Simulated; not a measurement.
# Rb2NaCrF6, PBE: a self-consistent calculation at fixed positions

Program: an electronic-structure code (development build), plane waves with its own PAW datasets. The cell is strained, with displaced atoms. It was generated, and needn't be a real material.

## Input

Lengths are in Å, energies in eV and positions fractional. Keys for the starting density, mixing and convergence are left out.

```yaml
crystal:
  lattice:
    - [-0.056549, 4.138228, 4.144872]
    - [4.038328, 0.020155, 4.068169]
    - [4.121905, 4.145101, -0.063422]
  atoms:
    - { symbol: Rb, position: [0.248899, 0.247275, 0.246463] }
    - { symbol: Rb, position: [0.738729, 0.756381, 0.75047] }
    - { symbol: Na, position: [0.504772, 0.502078, 0.493868] }
    - { symbol: Cr, position: [0.005871, 0.004477, 0.996201] }
    - { symbol: F, position: [0.781016, 0.224315, 0.22821] }
    - { symbol: F, position: [0.227204, 0.768226, 0.233512] }
    - { symbol: F, position: [0.242065, 0.769357, 0.773256] }
    - { symbol: F, position: [0.759957, 0.227955, 0.766616] }
    - { symbol: F, position: [0.220081, 0.23978, 0.76055] }
    - { symbol: F, position: [0.774274, 0.755798, 0.246237] }
kpoints:
  mp_grid: { grid: [4, 4, 4], shift: [0.5, 0.5, 0.0] }
magnetization:
  spin_polarized: false
scf:
  occupations: { method: fermi_dirac }
  lower_state_search: "off"
hamiltonian:
  pseudopotentials: { kind: paw }
  xc: pbe
basis:
  ecutwfc: 420
```

## Result

- Free energy: -16258.4044 eV per cell, -1625.8404 eV per atom (its zero depends on the PAW datasets)
- Energy extrapolated to zero smearing: -16258.2009 eV per cell
- Valence electrons: 83
- k-points at the start of the run: 32
- Spin: not polarised

Electrons near each atom are the smooth valence density's integral over a sphere (radii in Å: Rb 1.40, Na 1.40, Cr 1.40, F 0.96). The spheres may overlap, only waves up to 11 Å⁻¹ are summed, and the values aren't ionic charges.

| Atom | Electrons |
|---|---|
| Rb 1 | 7.49 |
| Rb 2 | 7.50 |
| Na 3 | 8.58 |
| Cr 4 | 14.50 |
| F 5 | 6.75 |
| F 6 | 6.74 |
| F 7 | 6.74 |
| F 8 | 6.72 |
| F 9 | 6.74 |
| F 10 | 6.72 |

Long-wave Fourier components of the smooth valence density, as the integral over the cell of the density times exp(-iG·r), in electrons:

| h k l | d, Å | Re | Im |
|---|---|---|---|
| 0 0 1 | 4.823 | 7.68 | -0.05 |
| 1 0 0 | 4.812 | 8.44 | -0.19 |
| 1 1 1 | 4.725 | 8.94 | -0.43 |
| 0 1 0 | 4.694 | 8.15 | -0.14 |
| 1 1 0 | 4.136 | 19.5 | -1.74 |
| 1 0 1 | 4.131 | 19.4 | -2.14 |
| 0 1 1 | 4.106 | 19.8 | 0.03 |
| 1 0 -1 | 2.965 | 13.7 | -0.03 |
| 2 1 1 | 2.928 | 13.6 | -3.02 |
| 1 1 2 | 2.922 | 13.5 | 0.41 |
| 0 1 -1 | 2.918 | 13.2 | -1.23 |
| 1 -1 0 | 2.903 | 13.4 | 0.92 |
| 1 2 1 | 2.866 | 13.3 | 0.28 |
| 2 1 0 | 2.517 | 0.25 | -0.62 |

This state isn't known to be the ground state. Spin polarisation was switched off, and a magnetic state may lie much lower.
